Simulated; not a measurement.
# VCo2Ho, r2SCAN with spin-orbit coupling: a self-consistent calculation at fixed positions

Program: an electronic-structure code (development build), plane waves with its own PAW datasets. The cell is a known structure type with other elements put in, then strained and with its atoms displaced. It was generated, and needn't be a real material.

## Input

Lengths are in Å, energies in eV and positions fractional. Keys for the starting density, mixing and convergence are left out.

```yaml
crystal:
  lattice:
    - [0.044972, 3.031829, 2.914402]
    - [2.875448, 0.00536, 2.954014]
    - [2.906611, 3.102605, -0.025803]
  atoms:
    - { symbol: V, position: [0.482382, 0.543561, 0.487687] }
    - { symbol: Co, position: [0.259688, 0.282281, 0.209353] }
    - { symbol: Co, position: [0.710986, 0.718957, 0.763612] }
    - { symbol: Ho, position: [0.996709, 0.01357, 0.001687] }
kpoints:
  mp_grid: { grid: [5, 5, 5], shift: [0.0, 0.5, 0.0] }
magnetization:
  noncollinear: true
  spin_orbit: true
scf:
  occupations: { method: fermi_dirac }
hamiltonian:
  pseudopotentials: { kind: paw_fr }
  xc: r2scan
basis:
  ecutwfc: 500
```

## Result

- Free energy: -24481.7991 eV per cell, -6120.4498 eV per atom (its zero depends on the PAW datasets)
- Energy extrapolated to zero smearing: -24481.5777 eV per cell
- Valence electrons: 68
- k-points at the start of the run: 63
- Spin: spinor wavefunctions, with every site's spin moment under 0.01 μB

Electrons near each atom are the smooth valence density's integral over a sphere (radii in Å: V 1.40, Co 1.39, Ho 1.40). The spheres may overlap, only waves up to 11 Å⁻¹ are summed, and the values aren't ionic charges.

| Atom | Electrons |
|---|---|
| V 1 | 12.48 |
| Co 2 | 17.14 |
| Co 3 | 17.19 |
| Ho 4 | 19.64 |

Long-wave Fourier components of the smooth valence density, as its integral over the cell times exp(-iG·r), in electrons:

| h k l | d, Å | Re | Im |
|---|---|---|---|
| 0 0 1 | 3.461 | 10.3 | -0.47 |
| 1 1 1 | 3.425 | 10.5 | 0.52 |
| 0 1 0 | 3.414 | 0.63 | 1.23 |
| 1 0 0 | 3.355 | 1.61 | -1.07 |
| 1 0 1 | 3.063 | -3.13 | -2.80 |
| 1 1 0 | 2.947 | -1.97 | -4.31 |
| 0 1 1 | 2.868 | -3.68 | -4.86 |
| 0 1 -1 | 2.147 | 34.6 | -4.54 |
| 1 1 2 | 2.121 | 35.4 | 4.22 |
| 2 1 1 | 2.101 | 33.9 | 4.56 |
| 1 -1 0 | 2.067 | 34.6 | 5.11 |
| 1 2 1 | 2.061 | 32.9 | -0.50 |
| 1 0 -1 | 2.050 | 33.9 | 0.63 |
| 1 0 2 | 1.853 | 0.29 | -2.22 |

A later search on this cell and these settings reached a lower state, so the state above isn't the ground state. An open f shell has many self-consistent states, and a run often ends in a higher one.
